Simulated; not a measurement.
# Se2F2Cu2, r2SCAN: a self-consistent calculation at fixed positions

Program: an electronic-structure code (development build), plane waves with its own PAW datasets. The cell is a known structure type with other elements put in, then strained and with its atoms displaced. It was generated, and needn't be a real material.

## Input

Lengths are in Å, energies in eV and positions fractional. Keys for the starting density, mixing and convergence are left out.

```yaml
crystal:
  lattice:
    - [1.956847, 3.175151, -0.023534]
    - [1.993807, -3.197682, -0.035653]
    - [0.116479, -0.01454, -7.80604]
  atoms:
    - { symbol: Se, position: [0.814024, 0.20393, 0.752914] }
    - { symbol: Se, position: [0.201871, 0.81029, 0.253277] }
    - { symbol: F, position: [0.984244, 0.008997, 0.997857] }
    - { symbol: F, position: [0.004036, 0.009146, 0.499895] }
    - { symbol: Cu, position: [0.443797, 0.536495, 0.753105] }
    - { symbol: Cu, position: [0.540946, 0.482046, 0.252206] }
kpoints:
  mp_grid: { grid: [5, 5, 3], shift: [0.0, 0.0, 0.5] }
magnetization:
  spin_polarized: false
scf:
  occupations: { method: fermi_dirac, width: 0.0897 }
  lower_state_search: "off"
hamiltonian:
  pseudopotentials: { kind: paw }
  xc: r2scan
basis:
  ecutwfc: 500
```

## Result

- Free energy: -25834.1930 eV per cell, -4305.6988 eV per atom (its zero depends on the PAW datasets)
- Energy extrapolated to zero smearing: -25834.1534 eV per cell
- Valence electrons: 84
- k-points at the start of the run: 38
- Spin: not polarised

Electrons near each atom are the smooth valence density's integral over a sphere (radii in Å: Se 1.40, F 0.96, Cu 1.40). The spheres may overlap, only waves up to 11 Å⁻¹ are summed, and the values aren't ionic charges.

| Atom | Electrons |
|---|---|
| Se 1 | 15.25 |
| Se 2 | 15.25 |
| F 3 | 6.62 |
| F 4 | 6.62 |
| Cu 5 | 18.91 |
| Cu 6 | 18.92 |

Long-wave Fourier components of the smooth valence density, as its integral over the cell times exp(-iG·r), in electrons:

| h k l | d, Å | Re | Im |
|---|---|---|---|
| 0 0 1 | 7.803 | 0.06 | 0.07 |
| 0 0 2 | 3.902 | -44.7 | 2.20 |
| 0 1 0 | 3.374 | -10.9 | 0.77 |
| 1 0 0 | 3.340 | -9.52 | -1.40 |
| 1 -1 0 | 3.186 | 20.2 | 3.97 |
| 0 1 1 | 3.128 | 15.7 | -0.89 |
| 1 0 1 | 3.097 | -11.8 | 2.47 |
| 0 1 -1 | 3.067 | -15.8 | 0.25 |
| 1 0 -1 | 3.045 | 11.5 | -0.58 |
| 1 -1 -1 | 2.953 | 26.6 | 2.38 |
| 1 -1 1 | 2.946 | -26.6 | -0.12 |
| 0 0 3 | 2.601 | -0.17 | 0.17 |
| 0 1 2 | 2.587 | 30.1 | -2.35 |
| 1 0 2 | 2.567 | 29.0 | 1.48 |

This state isn't known to be the ground state.
